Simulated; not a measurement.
# Ir3CB2, PBE: a self-consistent calculation at fixed positions

Program: an electronic-structure code (development build), plane waves with its own PAW datasets. The cell is a known structure type with other elements put in, at an estimated volume. It was generated, and needn't be a real material.

## Input

Lengths are in Å, energies in eV and positions fractional. Keys for the starting density, mixing and convergence are left out.

```yaml
crystal:
  lattice:
    - [2.424471, 4.199305, 0.0]
    - [-2.424471, 4.199305, 0.0]
    - [0.0, 0.0, 2.874304]
  atoms:
    - { symbol: Ir, position: [0.5, 0.5, 0.5] }
    - { symbol: Ir, position: [0.5, 0.0, 0.5] }
    - { symbol: Ir, position: [0.0, 0.5, 0.5] }
    - { symbol: C, position: [0.0, 0.0, 0.0] }
    - { symbol: B, position: [0.3333, 0.3334, 0.0] }
    - { symbol: B, position: [0.6666, 0.6667, 0.0] }
kpoints:
  mp_grid: { grid: [4, 4, 6], shift: [0.0, 0.0, 0.0] }
magnetization:
  spin_polarized: false
scf:
  occupations: { method: fermi_dirac }
  lower_state_search: "off"
hamiltonian:
  pseudopotentials: { kind: paw }
  xc: pbe
basis:
  ecutwfc: 420
```

## Result

- Free energy: -36356.3081 eV per cell, -6059.3847 eV per atom (its zero depends on the PAW datasets)
- Energy extrapolated to zero smearing: -36356.2606 eV per cell
- Valence electrons: 61
- k-points at the start of the run: 28
- Spin: not polarised

Electrons near each atom are the smooth valence density's integral over a sphere (radii in Å: Ir 1.40, C 1.06, B 1.15). The spheres may overlap, only waves up to 11 Å⁻¹ are summed, and the values aren't ionic charges.

| Atom | Electrons |
|---|---|
| Ir 1 | 17.33 |
| Ir 2 | 17.33 |
| Ir 3 | 17.33 |
| C 4 | 3.06 |
| B 5 | 4.34 |
| B 6 | 4.34 |

Long-wave Fourier components of the smooth valence density, as its integral over the cell times exp(-iG·r), in electrons:

| h k l | d, Å | Re | Im |
|---|---|---|---|
| 0 1 0 | 4.199 | -11.8 | 0.00 |
| 1 0 0 | 4.199 | -11.8 | 0.00 |
| 1 1 0 | 4.199 | -11.8 | 0.00 |
| 0 0 1 | 2.874 | -23.9 | 0.00 |
| 1 -1 0 | 2.425 | -4.30 | 0.00 |
| 1 2 0 | 2.425 | -4.30 | 0.00 |
| 2 1 0 | 2.425 | -4.30 | 0.00 |
| 0 1 1 | 2.372 | 8.06 | 0.00 |
| 0 1 -1 | 2.372 | 8.06 | 0.00 |
| 1 0 1 | 2.372 | 8.06 | 0.00 |
| 1 0 -1 | 2.372 | 8.06 | 0.00 |
| 1 1 1 | 2.372 | 8.06 | 0.00 |
| 1 1 -1 | 2.372 | 8.06 | 0.00 |
| 0 2 0 | 2.100 | 19.2 | 0.00 |

This state isn't known to be the ground state.
